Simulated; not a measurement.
# K2Cl2O4, PBE: a self-consistent calculation at fixed positions

Program: an electronic-structure code (development build), plane waves with its own PAW datasets. The cell is a slab in vacuum. It was generated, and needn't be a real material.

## Input

Lengths are in Å, energies in eV and positions fractional. Keys for the starting density, mixing and convergence are left out.

```yaml
crystal:
  lattice:
    - [7.465238, 0.0, 0.0]
    - [0.038067, 4.517765, 0.0]
    - [0.0, 0.0, 18.93010908]
  atoms:
    - { symbol: K, position: [0.971219, 0.981233, 0.5479512] }
    - { symbol: K, position: [0.487319, 0.992212, 0.54138531] }
    - { symbol: Cl, position: [0.755229, 0.432687, 0.43376158] }
    - { symbol: Cl, position: [0.239502, 0.527273, 0.42265574] }
    - { symbol: O, position: [0.745893, 0.123163, 0.42286553] }
    - { symbol: O, position: [0.238561, 0.873375, 0.42880379] }
    - { symbol: O, position: [0.226587, 0.442421, 0.57734426] }
    - { symbol: O, position: [0.72476, 0.515896, 0.51785161] }
kpoints:
  mp_grid: { grid: [3, 4, 1], shift: [0.5, 0.0, 0.0] }
magnetization:
  spin_polarized: false
scf:
  occupations: { method: fermi_dirac }
hamiltonian:
  pseudopotentials: { kind: paw }
  xc: pbe
basis:
  ecutwfc: 420
```

## Result

- Free energy: -7496.4028 eV per cell, -937.0504 eV per atom (its zero depends on the PAW datasets)
- Energy extrapolated to zero smearing: -7496.2310 eV per cell
- Valence electrons: 56
- k-points at the start of the run: 7
- Spin: not polarised

Electrons near each atom are the smooth valence density's integral over a sphere (radii in Å: K 1.40, Cl 1.28, O 0.95). The spheres may overlap, only waves up to 11 Å⁻¹ are summed, and the values aren't ionic charges.

| Atom | Electrons |
|---|---|
| K 1 | 7.80 |
| K 2 | 7.81 |
| Cl 3 | 7.77 |
| Cl 4 | 6.63 |
| O 5 | 5.97 |
| O 6 | 5.69 |
| O 7 | 5.30 |
| O 8 | 5.65 |

Long-wave Fourier components of the smooth valence density, as the integral over the cell of the density times exp(-iG·r), in electrons:

| h k l | d, Å | Re | Im |
|---|---|---|---|
| 0 0 1 | 18.930 | -51.1 | -3.07 |
| 0 0 2 | 9.465 | 38.0 | 4.54 |
| 1 0 0 | 7.465 | 0.72 | 0.38 |
| 1 0 1 | 6.944 | 1.22 | -0.91 |
| 1 0 -1 | 6.944 | -2.12 | -1.34 |
| 0 0 3 | 6.310 | -20.5 | -3.54 |
| 1 0 2 | 5.861 | -3.05 | 2.72 |
| 1 0 -2 | 5.861 | 2.47 | 3.38 |
| 1 0 3 | 4.819 | 4.12 | -5.08 |
| 1 0 -3 | 4.819 | -1.63 | -5.64 |
| 0 0 4 | 4.732 | 3.31 | 0.23 |
| 0 1 0 | 4.518 | 0.83 | -1.35 |
| 0 1 1 | 4.394 | -1.05 | 2.24 |
| 0 1 -1 | 4.394 | -1.18 | -0.18 |

This state isn't known to be the ground state.
